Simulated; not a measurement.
# Pb2Pd4Tm4, r2SCAN +U: a self-consistent calculation at fixed positions

Program: an electronic-structure code (development build), plane waves with its own PAW datasets. The cell is a known structure type with other elements put in, then strained and with its atoms displaced. It was generated, and needn't be a real material.

## Input

Lengths are in Å, energies in eV and positions fractional. Keys for the starting density, mixing and convergence are left out.

```yaml
crystal:
  lattice:
    - [7.759713, -0.015802, -0.054939]
    - [-0.015802, 7.643401, 0.197493]
    - [-0.026754, 0.096176, 3.765156]
  atoms:
    - { symbol: Pb, position: [0.005581, 0.001237, 0.040251] }
    - { symbol: Pb, position: [0.501554, 0.503777, 0.014873] }
    - { symbol: Pd, position: [0.362432, 0.866085, 0.008783] }
    - { symbol: Pd, position: [0.120866, 0.378655, 0.005863] }
    - { symbol: Pd, position: [0.613817, 0.115872, 0.01683] }
    - { symbol: Pd, position: [0.877925, 0.62057, 0.999647] }
    - { symbol: Tm, position: [0.176403, 0.673971, 0.485296] }
    - { symbol: Tm, position: [0.317425, 0.183588, 0.503525] }
    - { symbol: Tm, position: [0.826911, 0.314212, 0.492456] }
    - { symbol: Tm, position: [0.681875, 0.811922, 0.4995] }
kpoints:
  mp_grid: { grid: [3, 3, 5], shift: [0.5, 0.5, 0.5] }
magnetization:
  spin_polarized: true
scf:
  occupations: { method: fermi_dirac }
hamiltonian:
  pseudopotentials: { kind: paw }
  xc: r2scan
  hubbard:
    projectors: all-electron-ortho-atomic
    sites:
      - { species: Pd, l: d, u_eff: 1.72 }
      - { species: Tm, l: f, u_eff: 2.33 }
basis:
  ecutwfc: 500
```

## Result

- Free energy: -103481.5735 eV per cell, -10348.1573 eV per atom (its zero depends on the PAW datasets)
- Energy extrapolated to zero smearing: -103481.4109 eV per cell
- Valence electrons: 192
- k-points at the start of the run: 23
- Spin: collinear
- Total spin moment of the cell: about 6.9 μB

Electrons near each atom are the smooth valence density's integral over a sphere (radii in Å: Pb 1.40, Pd 1.40, Tm 1.40). The spheres may overlap, only waves up to 11 Å⁻¹ are summed, and the values aren't ionic charges. The spin moments are the program's own, from other spheres that don't overlap.

| Atom | Electrons | Spin moment, μB |
|---|---|---|
| Pb 1 | 12.13 | 0.00 |
| Pb 2 | 12.10 | 0.00 |
| Pd 3 | 17.46 | 0.01 |
| Pd 4 | 17.47 | 0.01 |
| Pd 5 | 17.41 | 0.01 |
| Pd 6 | 17.46 | 0.00 |
| Tm 7 | 20.77 | 1.72 |
| Tm 8 | 20.74 | 1.68 |
| Tm 9 | 20.72 | 1.69 |
| Tm 10 | 20.73 | 1.68 |

Long-wave Fourier components of the smooth valence density, as its integral over the cell times exp(-iG·r), in electrons:

| h k l | d, Å | Re | Im |
|---|---|---|---|
| 1 0 0 | 7.759 | 2.49 | -2.23 |
| 0 1 0 | 7.636 | -2.06 | 1.05 |
| 1 -1 0 | 5.452 | -23.2 | 0.85 |
| 1 1 0 | 5.433 | -24.2 | -1.03 |
| 2 0 0 | 3.880 | -24.4 | -0.56 |
| 0 2 0 | 3.818 | -26.8 | -2.95 |
| 0 0 1 | 3.761 | 2.52 | -7.98 |
| 2 -1 0 | 3.464 | -13.3 | 2.47 |
| 2 1 0 | 3.454 | 11.0 | -3.48 |
| 0 1 1 | 3.445 | 0.64 | 0.19 |
| 1 -2 0 | 3.430 | 9.73 | -1.70 |
| 1 2 0 | 3.421 | -8.43 | 1.19 |
| 1 0 -1 | 3.403 | -0.66 | -0.02 |
| 1 0 1 | 3.366 | -1.38 | -2.71 |

This state isn't known to be the ground state. An open f shell has many self-consistent states, and a run often ends in a higher one.
